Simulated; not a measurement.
# GaSrLi2S4, a composed functional: a self-consistent calculation at fixed positions

Program: an electronic-structure code (development build), plane waves with its own PAW datasets. The cell is a known structure type with other elements put in, then strained and with its atoms displaced. It was generated, and needn't be a real material.

## Input

Lengths are in Å, energies in eV and positions fractional. Keys for the starting density, mixing and convergence are left out.

```yaml
crystal:
  lattice:
    - [-3.270337, 3.272696, 3.664197]
    - [3.334034, -3.368213, 3.798094]
    - [3.336141, 3.434016, -3.744526]
  atoms:
    - { symbol: Ga, position: [0.003302, 0.000285, 0.000217] }
    - { symbol: Sr, position: [0.507255, 0.495876, 0.00395] }
    - { symbol: Li, position: [0.257381, 0.749532, 0.491902] }
    - { symbol: Li, position: [0.752264, 0.258171, 0.511844] }
    - { symbol: S, position: [0.036892, 0.039672, 0.409934] }
    - { symbol: S, position: [0.954575, 0.369686, 0.996444] }
    - { symbol: S, position: [0.618797, 0.622778, 0.58255] }
    - { symbol: S, position: [0.358895, 0.945075, 0.994668] }
kpoints:
  mp_grid: { grid: [2, 2, 2], shift: [0, 0, 0] }
magnetization:
  spin_polarized: false
scf:
  occupations: { method: fermi_dirac }
hamiltonian:
  pseudopotentials: { kind: paw }
  xc:
    exchange: pbe
    correlation: pbe
    exx: { coeff: 0.479, omega: 0.137 }
basis:
  ecutwfc: 420
```

## Result

The hybrid ran on the mesh above. Its free energy and density were then corrected to a 4×4×4 mesh, by adding the change that a PBE run showed between the two meshes.

- Free energy: -11364.8240 eV per cell, -1420.6030 eV per atom (its zero depends on the PAW datasets)
- Valence electrons: 53
- k-points at the start of the run: 8
- Spin: not polarised

Electrons near each atom are the smooth valence density's integral over a sphere (radii in Å: Ga 1.40, Sr 1.40, Li 1.40, S 1.32). The spheres may overlap, only waves up to 11 Å⁻¹ are summed, and the values aren't ionic charges.

| Atom | Electrons |
|---|---|
| Ga 1 | 12.23 |
| Sr 2 | 7.99 |
| Li 3 | 2.80 |
| Li 4 | 2.79 |
| S 5 | 5.32 |
| S 6 | 5.35 |
| S 7 | 5.33 |
| S 8 | 5.35 |

Long-wave Fourier components of the smooth valence density, as its integral over the cell times exp(-iG·r), in electrons:

| h k l | d, Å | Re | Im |
|---|---|---|---|
| 0 1 -1 | 5.050 | 6.20 | -0.06 |
| 0 1 0 | 5.014 | 6.09 | 0.07 |
| 1 0 -1 | 4.930 | 6.96 | -0.08 |
| 1 0 0 | 4.926 | 6.45 | -0.09 |
| 0 0 1 | 4.776 | 14.5 | -0.06 |
| 1 -1 0 | 4.681 | 14.3 | -0.50 |
| 1 1 -1 | 3.730 | 4.79 | -0.39 |
| 1 -1 1 | 3.352 | 7.66 | -1.21 |
| 1 -1 -1 | 3.334 | 7.67 | -0.25 |
| 0 2 -1 | 2.960 | 16.5 | 8.86 |
| 1 1 -2 | 2.948 | 17.0 | -8.51 |
| 1 1 0 | 2.932 | 17.5 | -8.98 |
| 2 0 -1 | 2.876 | 15.8 | 7.04 |
| 0 1 -2 | 2.813 | 3.54 | -4.29 |

This state isn't known to be the ground state.
